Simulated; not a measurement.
# CaMg2Sb2, PBE: a self-consistent calculation at fixed positions

Program: an electronic-structure code (development build), plane waves with its own PAW datasets. The cell is strained, with displaced atoms. It was generated, and needn't be a real material.

## Input

Lengths are in Å, energies in eV and positions fractional. Keys for the starting density, mixing and convergence are left out.

```yaml
crystal:
  lattice:
    - [4.669758, -0.031642, 0.11317]
    - [-2.362282, 4.127854, -0.04928]
    - [0.184083, 0.013721, 7.819686]
  atoms:
    - { symbol: Ca, position: [0.012846, 0.987949, 0.988882] }
    - { symbol: Mg, position: [0.351232, 0.690986, 0.651351] }
    - { symbol: Mg, position: [0.654475, 0.283367, 0.395692] }
    - { symbol: Sb, position: [0.323163, 0.621384, 0.234674] }
    - { symbol: Sb, position: [0.691559, 0.365526, 0.760504] }
kpoints:
  mp_grid: { grid: [5, 5, 3], shift: [0.5, 0.5, 0.5] }
magnetization:
  spin_polarized: false
scf:
  occupations: { method: gaussian, width: 0.0304 }
  lower_state_search: "off"
hamiltonian:
  pseudopotentials: { kind: paw }
  xc: pbe
basis:
  ecutwfc: 420
```

## Result

- Free energy: -18636.7030 eV per cell, -3727.3406 eV per atom (its zero depends on the PAW datasets)
- Energy extrapolated to zero smearing: -18636.7030 eV per cell
- Valence electrons: 60
- k-points at the start of the run: 38
- Spin: not polarised

Electrons near each atom are the smooth valence density's integral over a sphere (radii in Å: Ca 1.40, Mg 1.40, Sb 1.40). The spheres may overlap, only waves up to 11 Å⁻¹ are summed, and the values aren't ionic charges.

| Atom | Electrons |
|---|---|
| Ca 1 | 8.37 |
| Mg 2 | 8.85 |
| Mg 3 | 8.81 |
| Sb 4 | 13.16 |
| Sb 5 | 13.27 |

Long-wave Fourier components of the smooth valence density, as the integral over the cell of the density times exp(-iG·r), in electrons:

| h k l | d, Å | Re | Im |
|---|---|---|---|
| 0 0 1 | 7.813 | -1.66 | 2.46 |
| 0 1 0 | 4.112 | -13.1 | -0.48 |
| 1 -1 0 | 4.082 | -11.3 | 0.60 |
| 1 0 0 | 4.035 | -11.2 | 0.04 |
| 0 0 2 | 3.906 | -15.2 | 0.46 |
| 1 -1 1 | 3.678 | 22.8 | -1.39 |
| 1 0 1 | 3.650 | 1.75 | -1.97 |
| 0 1 1 | 3.645 | 12.5 | 2.18 |
| 0 1 -1 | 3.633 | 3.64 | 2.71 |
| 1 -1 -1 | 3.560 | 1.92 | 1.31 |
| 1 0 -1 | 3.523 | 21.1 | -2.37 |
| 1 -1 2 | 2.880 | 24.7 | -4.85 |
| 1 0 2 | 2.869 | -0.81 | 3.64 |
| 0 1 2 | 2.838 | 31.7 | -0.69 |

This state isn't known to be the ground state.
